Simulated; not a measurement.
# Al4TiMn, a composed functional: a self-consistent calculation at fixed positions

Program: an electronic-structure code (development build), plane waves with its own PAW datasets. The cell is a crystal's, with a point defect. It was generated, and needn't be a real material.

## Input

Lengths are in Å, energies in eV and positions fractional. Keys for the starting density, mixing and convergence are left out.

```yaml
crystal:
  lattice:
    - [-0.051467, 3.792991, -0.239237]
    - [5.992638, -1.975106, 0.114061]
    - [0.003705, 0.243612, -4.037232]
  atoms:
    - { symbol: Al, position: [0.020249, 0.997052, 0.005942] }
    - { symbol: Al, position: [0.132043, 0.372731, 0.494247] }
    - { symbol: Al, position: [0.878538, 0.688486, 0.451134] }
    - { symbol: Ti, position: [0.393749, 0.692326, 0.968406], spin: 1.0 }
    - { symbol: Mn, position: [0.62688, 0.258909, 0.014116], spin: -4.5 }
    - { symbol: Al, position: [0.472401, 0.97223, 0.475648] }
kpoints:
  mp_grid: { grid: [3, 2, 3], shift: [0, 0, 0] }
magnetization:
  spin_polarized: true
scf:
  occupations: { method: fermi_dirac }
hamiltonian:
  pseudopotentials: { kind: paw }
  xc: { preset: r2scan0, exx: 0.094 }
basis:
  ecutwfc: 500
```

## Result

The hybrid ran on the mesh above. Its free energy and density were then corrected to a 5×3×5 mesh, by adding the change that an r2SCAN run showed between the two meshes.

- Free energy: -8568.7486 eV per cell, -1428.1248 eV per atom (its zero depends on the PAW datasets)
- Valence electrons: 39
- k-points at the start of the run: 10
- Spin: collinear
- Total spin moment of the cell: about -3.0 μB

Electrons near each atom are the smooth valence density's integral over a sphere (radii in Å: Al 1.40, Ti 1.40, Mn 1.40). The spheres may overlap, only waves up to 11 Å⁻¹ are summed, and the values aren't ionic charges. The spin moments are the program's own, from other spheres that don't overlap.

| Atom | Electrons | Spin moment, μB |
|---|---|---|
| Al 1 | 2.58 | 0.07 |
| Al 2 | 2.19 | 0.06 |
| Al 3 | 2.51 | 0.01 |
| Ti 4 | 11.08 | 0.16 |
| Mn 5 | 14.41 | -3.37 |
| Al 6 | 2.54 | 0.04 |

Long-wave Fourier components of the smooth valence density, as its integral over the cell times exp(-iG·r), in electrons:

| h k l | d, Å | Re | Im |
|---|---|---|---|
| 0 1 0 | 5.965 | -2.58 | -2.93 |
| 0 0 1 | 4.014 | 18.4 | 0.01 |
| 1 -1 0 | 3.624 | -9.93 | -0.63 |
| 1 0 0 | 3.568 | -13.2 | 2.72 |
| 0 1 1 | 3.337 | -4.69 | -4.57 |
| 0 1 -1 | 3.324 | -0.29 | -3.46 |
| 0 2 0 | 2.983 | -15.1 | -3.27 |
| 1 -1 1 | 2.861 | -10.3 | -0.72 |
| 1 0 1 | 2.838 | -10.6 | 2.42 |
| 1 -2 0 | 2.774 | 13.8 | -6.85 |
| 1 1 0 | 2.700 | 12.3 | 2.97 |
| 1 -1 -1 | 2.546 | -5.92 | -1.22 |
| 1 0 -1 | 2.523 | -12.4 | 3.22 |
| 0 2 1 | 2.399 | -12.2 | -2.96 |

This state isn't known to be the ground state.
